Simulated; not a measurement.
# NH3, PBE: a self-consistent calculation at fixed positions

Program: an electronic-structure code (development build), plane waves with its own PAW datasets. The system is an isolated atom, molecule or cluster in a periodic box.

## Input

Lengths are in Å, energies in eV and positions fractional. Keys for the starting density, mixing and convergence are left out.

```yaml
crystal:
  lattice:
    - [8.169003, 0.0, 0.0]
    - [0.0, 8.474121, 0.0]
    - [0.0, 0.0, 8.62013]
  atoms:
    - { symbol: "N", position: [0.521546814, 0.523706028, 0.502259276] }
    - { symbol: H, position: [0.438860206, 0.491749167, 0.58410713] }
    - { symbol: H, position: [0.561139794, 0.423058671, 0.454853729] }
    - { symbol: H, position: [0.456993212, 0.576941329, 0.41589287] }
kpoints:
  mp_grid: { grid: [1, 1, 1], shift: [0.0, 0.0, 0.0] }
magnetization:
  spin_polarized: false
scf:
  occupations: { method: fixed }
  lower_state_search: "off"
hamiltonian:
  pseudopotentials: { kind: paw }
  xc: pbe
basis:
  ecutwfc: 420
```

## Result

- Free energy: -432.6249 eV per cell, -108.1562 eV per atom (its zero depends on the PAW datasets)
- Valence electrons: 8
- k-points at the start of the run: 1
- Spin: not polarised

Electrons near each atom are the smooth valence density's integral over a sphere (radii in Å: N 1.02, H 0.66). The spheres may overlap, only waves up to 11 Å⁻¹ are summed, and the values aren't ionic charges.

| Atom | Electrons |
|---|---|
| N 1 | 5.46 |
| H 2 | 0.97 |
| H 3 | 1.00 |
| H 4 | 0.96 |

Long-wave Fourier components of the smooth valence density, as its integral over the cell times exp(-iG·r), in electrons:

| h k l | d, Å | Re | Im |
|---|---|---|---|
| 0 0 1 | 8.620 | -7.34 | -0.12 |
| 0 1 0 | 8.474 | -7.31 | 0.77 |
| 1 0 0 | 8.169 | -7.30 | 0.54 |
| 0 1 1 | 6.043 | 6.77 | -0.64 |
| 0 1 -1 | 6.043 | 6.67 | -0.76 |
| 1 0 1 | 5.929 | 6.78 | -0.44 |
| 1 0 -1 | 5.929 | 6.65 | -0.67 |
| 1 1 0 | 5.881 | 6.71 | -1.20 |
| 1 -1 0 | 5.881 | 6.66 | 0.23 |
| 1 1 1 | 4.858 | -6.30 | 1.01 |
| 1 1 -1 | 4.858 | -6.07 | 1.29 |
| 1 -1 1 | 4.858 | -6.15 | -0.14 |
| 1 -1 -1 | 4.858 | -6.13 | -0.17 |
| 0 0 2 | 4.310 | 5.71 | 0.21 |

This state isn't known to be the ground state.
